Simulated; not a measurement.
# Zr3PrI2, r2SCAN: a self-consistent calculation at fixed positions

Program: an electronic-structure code (development build), plane waves with its own PAW datasets. The cell is a crystal's, with a point defect. It was generated, and needn't be a real material.

## Input

Lengths are in Å, energies in eV and positions fractional. Keys for the starting density, mixing and convergence are left out.

```yaml
crystal:
  lattice:
    - [-0.006812, 8.080019, 0.00145]
    - [4.02867, -0.003406, 0.002768]
    - [2.008076, 2.017109, -6.659351]
  atoms:
    - { symbol: Zr, position: [0.190326, 0.401202, 0.284007] }
    - { symbol: Zr, position: [0.691774, 0.350296, 0.301536] }
    - { symbol: Pr, position: [0.329727, 0.647158, 0.670702] }
    - { symbol: Zr, position: [0.828134, 0.591035, 0.688512] }
    - { symbol: I, position: [0.998621, 0.942242, 0.990134] }
    - { symbol: I, position: [0.521261, 0.902898, 0.016323] }
kpoints:
  mp_grid: { grid: [3, 5, 3], shift: [0.5, 0.5, 0.0] }
magnetization:
  spin_polarized: false
scf:
  occupations: { method: fermi_dirac, width: 0.1198 }
  lower_state_search: standard
hamiltonian:
  pseudopotentials: { kind: paw }
  xc: r2scan
basis:
  ecutwfc: 500
```

## Result

- Free energy: -34585.6906 eV per cell, -5764.2818 eV per atom (its zero depends on the PAW datasets)
- Energy extrapolated to zero smearing: -34585.2832 eV per cell
- Valence electrons: 83
- k-points at the start of the run: 23
- Spin: not polarised

Electrons near each atom are the smooth valence density's integral over a sphere (radii in Å: Zr 1.40, Pr 1.40, I 1.40). The spheres may overlap, only waves up to 11 Å⁻¹ are summed, and the values aren't ionic charges.

| Atom | Electrons |
|---|---|
| Zr 1 | 9.68 |
| Zr 2 | 9.67 |
| Pr 3 | 10.30 |
| Zr 4 | 9.65 |
| I 5 | 15.08 |
| I 6 | 15.07 |

Long-wave Fourier components of the smooth valence density, as its integral over the cell times exp(-iG·r), in electrons:

| h k l | d, Å | Re | Im |
|---|---|---|---|
| 1 0 0 | 7.733 | -0.15 | 1.76 |
| 0 0 1 | 6.661 | 15.3 | -1.42 |
| 1 0 1 | 5.976 | 0.91 | 4.25 |
| 1 0 -1 | 4.449 | 1.23 | -0.28 |
| 2 0 0 | 3.866 | 4.65 | -0.65 |
| 2 0 1 | 3.866 | 8.91 | -2.80 |
| 0 1 0 | 3.858 | 0.00 | 10.9 |
| 0 1 1 | 3.855 | 9.97 | 9.79 |
| 1 -1 0 | 3.576 | -2.01 | 4.06 |
| 1 1 1 | 3.570 | 2.12 | 0.89 |
| 1 0 2 | 3.443 | -2.14 | 4.93 |
| 1 -1 -1 | 3.341 | 1.27 | 2.30 |
| 1 1 0 | 3.340 | 1.94 | -1.39 |
| 0 0 2 | 3.330 | 3.05 | -4.08 |

This state isn't known to be the ground state.
